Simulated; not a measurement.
# Sb2Na2Ti2O, PBE: a self-consistent calculation at fixed positions

Program: an electronic-structure code (development build), plane waves with its own PAW datasets. The cell is strained, with displaced atoms. It was generated, and needn't be a real material.

## Input

Lengths are in Å, energies in eV and positions fractional. Keys for the starting density, mixing and convergence are left out.

```yaml
crystal:
  lattice:
    - [0.000234, 4.180128, -0.000341]
    - [4.179993, 0.000234, 0.000571]
    - [2.088976, 2.090861, -8.330739]
  atoms:
    - { symbol: Sb, position: [0.111089, 0.156881, 0.747602] }
    - { symbol: Sb, position: [0.839108, 0.880617, 0.24285] }
    - { symbol: Na, position: [0.327145, 0.306587, 0.372246] }
    - { symbol: Na, position: [0.695334, 0.699468, 0.623333] }
    - { symbol: Ti, position: [0.473372, 0.014694, 0.997407] }
    - { symbol: Ti, position: [0.959318, 0.517847, 0.02228] }
    - { symbol: O, position: [0.495863, 0.532314, 0.988877] }
kpoints:
  mp_grid: { grid: [5, 5, 2], shift: [0.5, 0.5, 0.5] }
magnetization:
  spin_polarized: false
scf:
  occupations: { method: fermi_dirac }
  lower_state_search: "off"
hamiltonian:
  pseudopotentials: { kind: paw }
  xc: pbe
basis:
  ecutwfc: 420
```

## Result

- Free energy: -21513.4223 eV per cell, -3073.3460 eV per atom (its zero depends on the PAW datasets)
- Energy extrapolated to zero smearing: -21513.3583 eV per cell
- Valence electrons: 78
- k-points at the start of the run: 25
- Spin: not polarised

Electrons near each atom are the smooth valence density's integral over a sphere (radii in Å: Sb 1.40, Na 1.40, Ti 1.40, O 0.95). The spheres may overlap, only waves up to 11 Å⁻¹ are summed, and the values aren't ionic charges.

| Atom | Electrons |
|---|---|
| Sb 1 | 13.20 |
| Sb 2 | 13.31 |
| Na 3 | 8.31 |
| Na 4 | 8.31 |
| Ti 5 | 10.98 |
| Ti 6 | 11.00 |
| O 7 | 5.69 |

Long-wave Fourier components of the smooth valence density, as its integral over the cell times exp(-iG·r), in electrons:

| h k l | d, Å | Re | Im |
|---|---|---|---|
| 0 0 1 | 8.331 | 16.3 | -1.09 |
| 0 0 2 | 4.165 | 0.19 | -2.83 |
| 1 0 1 | 4.055 | 6.22 | 2.34 |
| 0 1 0 | 4.055 | 4.33 | -0.36 |
| 1 0 0 | 4.054 | 3.13 | 3.35 |
| 0 1 1 | 4.054 | 5.75 | 0.76 |
| 0 1 -1 | 3.340 | -6.51 | 1.98 |
| 1 0 2 | 3.340 | -3.75 | -5.76 |
| 1 0 -1 | 3.340 | -6.65 | -0.82 |
| 0 1 2 | 3.339 | -3.04 | 3.66 |
| 1 1 1 | 2.956 | 20.5 | -0.96 |
| 1 -1 0 | 2.956 | 20.8 | 0.65 |
| 1 1 0 | 2.786 | -21.3 | -1.49 |
| 1 -1 1 | 2.786 | -18.9 | -1.82 |

This state isn't known to be the ground state.
